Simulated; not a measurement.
# RuLu, PBE: a self-consistent calculation at fixed positions

Program: an electronic-structure code (development build), plane waves with its own PAW datasets. The cell is a known structure type with other elements put in, at an estimated volume. It was generated, and needn't be a real material.

## Input

Lengths are in Å, energies in eV and positions fractional. Keys for the starting density, mixing and convergence are left out.

```yaml
crystal:
  lattice:
    - [3.359518, 0.0, 0.0]
    - [0.0, 3.359518, 0.0]
    - [0.0, 0.0, 3.359518]
  atoms:
    - { symbol: Ru, position: [0.5, 0.5, 0.5] }
    - { symbol: Lu, position: [0.0, 0.0, 0.0] }
kpoints:
  mp_grid: { grid: [5, 5, 5], shift: [0.0, 0.0, 0.0] }
magnetization:
  spin_polarized: false
scf:
  occupations: { method: gaussian, width: 0.0168 }
  lower_state_search: "off"
hamiltonian:
  pseudopotentials: { kind: paw }
  xc: pbe
basis:
  ecutwfc: 420
```

## Result

- Free energy: -20611.7381 eV per cell, -10305.8691 eV per atom (its zero depends on the PAW datasets)
- Energy extrapolated to zero smearing: -20611.7373 eV per cell
- Valence electrons: 41
- k-points at the start of the run: 10
- Spin: not polarised

Electrons near each atom are the smooth valence density's integral over a sphere (radii in Å: Ru 1.40, Lu 1.40). The spheres may overlap, only waves up to 11 Å⁻¹ are summed, and the values aren't ionic charges.

| Atom | Electrons |
|---|---|
| Ru 1 | 15.11 |
| Lu 2 | 23.10 |

Long-wave Fourier components of the smooth valence density, as its integral over the cell times exp(-iG·r), in electrons:

| h k l | d, Å | Re | Im |
|---|---|---|---|
| 0 0 1 | 3.360 | 7.65 | 0.00 |
| 0 1 0 | 3.360 | 7.65 | 0.00 |
| 1 0 0 | 3.360 | 7.65 | 0.00 |
| 0 1 1 | 2.376 | 22.1 | 0.00 |
| 0 1 -1 | 2.376 | 22.1 | 0.00 |
| 1 0 1 | 2.376 | 22.1 | 0.00 |
| 1 0 -1 | 2.376 | 22.1 | 0.00 |
| 1 1 0 | 2.376 | 22.1 | 0.00 |
| 1 -1 0 | 2.376 | 22.1 | 0.00 |
| 1 1 1 | 1.940 | 6.70 | 0.00 |
| 1 1 -1 | 1.940 | 6.70 | 0.00 |
| 1 -1 1 | 1.940 | 6.70 | 0.00 |
| 1 -1 -1 | 1.940 | 6.70 | 0.00 |
| 0 0 2 | 1.680 | 14.2 | 0.00 |

This state isn't known to be the ground state.
